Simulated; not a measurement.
# Ir2, r2SCAN: a self-consistent calculation at fixed positions

Program: an electronic-structure code (development build), plane waves with its own PAW datasets. The cell is a known structure type with other elements put in, at an estimated volume. It was generated, and needn't be a real material.

## Input

Lengths are in Å, energies in eV and positions fractional. Keys for the starting density, mixing and convergence are left out.

```yaml
crystal:
  lattice:
    - [0.0, 0.0, 2.46501576]
    - [2.28956394, -2.17598082, 1.23250788]
    - [2.28956394, 2.17598082, -1.23250788]
  atoms:
    - { symbol: Ir, position: [0.443, 0.75, 0.25] }
    - { symbol: Ir, position: [0.557, 0.25, 0.75] }
kpoints:
  mp_grid: { grid: [8, 6, 6], shift: [0.5, 0.0, 0.0] }
magnetization:
  spin_polarized: false
scf:
  occupations: { method: fermi_dirac }
  lower_state_search: "off"
hamiltonian:
  pseudopotentials: { kind: paw }
  xc: r2scan
basis:
  ecutwfc: 500
```

## Result

- Free energy: -23893.8415 eV per cell, -11946.9208 eV per atom (its zero depends on the PAW datasets)
- Energy extrapolated to zero smearing: -23893.8141 eV per cell
- Valence electrons: 34
- k-points at the start of the run: 84
- Spin: not polarised

Electrons near each atom are the smooth valence density's integral over a sphere (radii in Å: Ir 1.40). The spheres may overlap, only waves up to 11 Å⁻¹ are summed, and the values aren't ionic charges.

| Atom | Electrons |
|---|---|
| Ir 1 | 17.21 |
| Ir 2 | 17.21 |

Long-wave Fourier components of the smooth valence density, as its integral over the cell times exp(-iG·r), in electrons:

| h k l | d, Å | Re | Im |
|---|---|---|---|
| 0 1 1 | 2.290 | 14.3 | 0.00 |
| 0 1 -1 | 2.176 | -13.3 | 0.00 |
| 1 0 -1 | 2.171 | 4.62 | 0.00 |
| 1 1 0 | 2.171 | 4.62 | 0.00 |
| 1 0 0 | 2.145 | -12.1 | 0.00 |
| 1 1 -1 | 2.145 | 12.1 | 0.00 |
| 0 0 2 | 1.577 | -6.66 | 0.00 |
| 0 2 0 | 1.577 | -6.66 | 0.00 |
| 1 0 -2 | 1.565 | 6.06 | 0.00 |
| 1 1 1 | 1.565 | -6.06 | 0.00 |
| 1 2 0 | 1.565 | 6.06 | 0.00 |
| 1 -1 -1 | 1.565 | -6.06 | 0.00 |
| 1 0 1 | 1.537 | -2.13 | 0.00 |
| 1 1 -2 | 1.537 | -2.13 | 0.00 |

This state isn't known to be the ground state.
